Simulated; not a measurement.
# Ho2Cl2, PBE +U: a self-consistent calculation at fixed positions

Program: an electronic-structure code (development build), plane waves with its own PAW datasets. The cell is a known structure type with other elements put in, at an estimated volume. It was generated, and needn't be a real material.

## Input

Lengths are in Å, energies in eV and positions fractional. Keys for the starting density, mixing and convergence are left out.

```yaml
crystal:
  lattice:
    - [0.0, 2.9015207, 2.9015207]
    - [2.9015207, 0.0, 2.9015207]
    - [5.80304139, 5.80304139, 0.0]
  atoms:
    - { symbol: Ho, position: [0.0, 0.0, 0.0], spin: 4.0 }
    - { symbol: Ho, position: [0.0, 0.0, 0.5], spin: 4.0 }
    - { symbol: Cl, position: [0.5, 0.5, 0.25] }
    - { symbol: Cl, position: [0.5, 0.5, 0.75] }
kpoints:
  mp_grid: { grid: [5, 5, 3], shift: [0.5, 0.5, 0.0] }
magnetization:
  spin_polarized: true
scf:
  occupations: { method: gaussian, width: 0.1533 }
hamiltonian:
  pseudopotentials: { kind: paw }
  xc: pbe
  hubbard:
    projectors: all-electron-ortho-atomic
    sites: [{ species: Ho, l: f, u_eff: 6.8 }]
    double_counting: amf
basis:
  ecutwfc: 420
```

## Result

- Free energy: -24815.3573 eV per cell, -6203.8393 eV per atom (its zero depends on the PAW datasets)
- Energy extrapolated to zero smearing: -24815.3433 eV per cell
- Valence electrons: 56
- k-points at the start of the run: 38 (the crystal's symmetry wasn't imposed)
- Spin: collinear
- Total spin moment of the cell: about 2.1 μB

Electrons near each atom are the smooth valence density's integral over a sphere (radii in Å: Ho 1.40, Cl 1.28). The spheres may overlap, only waves up to 11 Å⁻¹ are summed, and the values aren't ionic charges. The spin moments are the program's own, from other spheres that don't overlap.

| Atom | Electrons | Spin moment, μB |
|---|---|---|
| Ho 1 | 19.01 | 0.99 |
| Ho 2 | 19.01 | 0.99 |
| Cl 3 | 6.28 | 0.01 |
| Cl 4 | 6.28 | 0.01 |

Long-wave Fourier components of the smooth valence density, as its integral over the cell times exp(-iG·r), in electrons:

| h k l | d, Å | Re | Im |
|---|---|---|---|
| 0 1 0 | 3.350 | 21.3 | 0.00 |
| 1 0 0 | 3.350 | 21.3 | 0.00 |
| 1 1 2 | 3.350 | 21.3 | 0.00 |
| 0 0 2 | 3.350 | 21.3 | 0.00 |
| 1 1 0 | 2.901 | 33.4 | 0.00 |
| 0 1 2 | 2.901 | 33.3 | 0.00 |
| 1 0 2 | 2.901 | 33.4 | 0.00 |
| 1 2 2 | 2.052 | 22.7 | 0.00 |
| 1 -1 0 | 2.052 | 22.7 | 0.00 |
| 2 1 2 | 2.052 | 22.7 | 0.00 |
| 0 1 -2 | 2.052 | 22.7 | 0.00 |
| 1 0 -2 | 2.052 | 22.7 | 0.00 |
| 1 1 4 | 2.052 | 22.7 | 0.00 |
| 2 2 2 | 1.750 | 14.4 | 0.00 |

This state isn't known to be the ground state. An open f shell has many self-consistent states, and a run often ends in a higher one.
